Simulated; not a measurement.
# Nb5Pd4P4, a composed functional +U: a self-consistent calculation at fixed positions

Program: an electronic-structure code (development build), plane waves with its own PAW datasets. The cell is strained, with displaced atoms. It was generated, and needn't be a real material.

## Input

Lengths are in Å, energies in eV and positions fractional. Keys for the starting density, mixing and convergence are left out.

```yaml
crystal:
  lattice:
    - [-0.073915, -0.054772, 3.693633]
    - [4.998727, -5.054568, 1.819695]
    - [5.105141, 5.087066, -2.029132]
  atoms:
    - { symbol: Nb, position: [0.040794, 0.992331, 0.032312] }
    - { symbol: Nb, position: [0.391655, 0.936191, 0.72572] }
    - { symbol: Nb, position: [0.289061, 0.350172, 0.903115] }
    - { symbol: Nb, position: [0.589065, 0.033916, 0.310018] }
    - { symbol: Nb, position: [0.749883, 0.679018, 0.044198] }
    - { symbol: Pd, position: [0.110413, 0.27428, 0.54078] }
    - { symbol: Pd, position: [0.359348, 0.463419, 0.287005] }
    - { symbol: Pd, position: [0.912832, 0.696538, 0.488266] }
    - { symbol: Pd, position: [0.619707, 0.54727, 0.734298] }
    - { symbol: P, position: [0.254225, 0.822528, 0.354287] }
    - { symbol: P, position: [0.086456, 0.719472, 0.831248] }
    - { symbol: P, position: [0.744747, 0.150578, 0.67771] }
    - { symbol: P, position: [0.988536, 0.293357, 0.206794] }
kpoints:
  mp_grid: { grid: [5, 3, 3], shift: [0.5, 0.0, 0.5] }
magnetization:
  spin_polarized: false
scf:
  occupations: { method: cold, width: 0.1004 }
  lower_state_search: "off"
hamiltonian:
  pseudopotentials: { kind: paw }
  xc: { exchange: r2scan, correlation: pbe }
  hubbard:
    projectors: all-electron-ortho-atomic
    sites: [{ species: Pd, l: d, u_eff: 1.31 }]
basis:
  ecutwfc: 500
```

## Result

- Free energy: -53796.7727 eV per cell, -4138.2133 eV per atom (its zero depends on the PAW datasets)
- Energy extrapolated to zero smearing: -53796.7707 eV per cell
- Valence electrons: 157
- k-points at the start of the run: 23
- Spin: not polarised

Electrons near each atom are the smooth valence density's integral over a sphere (radii in Å: Nb 1.40, Pd 1.40, P 1.39). The spheres may overlap, only waves up to 11 Å⁻¹ are summed, and the values aren't ionic charges.

| Atom | Electrons |
|---|---|
| Nb 1 | 11.77 |
| Nb 2 | 11.72 |
| Nb 3 | 11.32 |
| Nb 4 | 11.74 |
| Nb 5 | 11.69 |
| Pd 6 | 17.87 |
| Pd 7 | 17.88 |
| Pd 8 | 17.84 |
| Pd 9 | 18.01 |
| P 10 | 5.49 |
| P 11 | 5.78 |
| P 12 | 5.38 |
| P 13 | 5.63 |

Eigenvalues of the Hubbard occupation matrices (for one spin):

- Pd 6 4d: 0.90 0.92 0.94 0.95 0.96
- Pd 7 4d: 0.88 0.93 0.95 0.95 0.96
- Pd 8 4d: 0.91 0.92 0.94 0.96 0.96
- Pd 9 4d: 0.90 0.91 0.92 0.94 0.95

Long-wave Fourier components of the smooth valence density, as its integral over the cell times exp(-iG·r), in electrons:

| h k l | d, Å | Re | Im |
|---|---|---|---|
| 0 0 1 | 7.155 | -13.5 | 5.14 |
| 0 1 0 | 7.115 | -16.1 | 4.46 |
| 0 1 1 | 5.049 | 2.82 | -0.11 |
| 0 1 -1 | 5.042 | 8.38 | 7.04 |
| 0 0 2 | 3.577 | -2.10 | 3.32 |
| 0 2 0 | 3.558 | 6.87 | -1.08 |
| 1 0 -1 | 3.512 | -2.95 | 3.91 |
| 1 1 -1 | 3.499 | -11.4 | -1.35 |
| 1 0 0 | 3.432 | 0.47 | -6.30 |
| 1 1 0 | 3.421 | -17.0 | -0.20 |
| 0 1 2 | 3.198 | 6.54 | -1.82 |
| 0 1 -2 | 3.194 | 7.82 | 8.71 |
| 0 2 1 | 3.187 | 16.8 | -0.64 |
| 0 2 -1 | 3.184 | 12.6 | 9.51 |

This state isn't known to be the ground state.
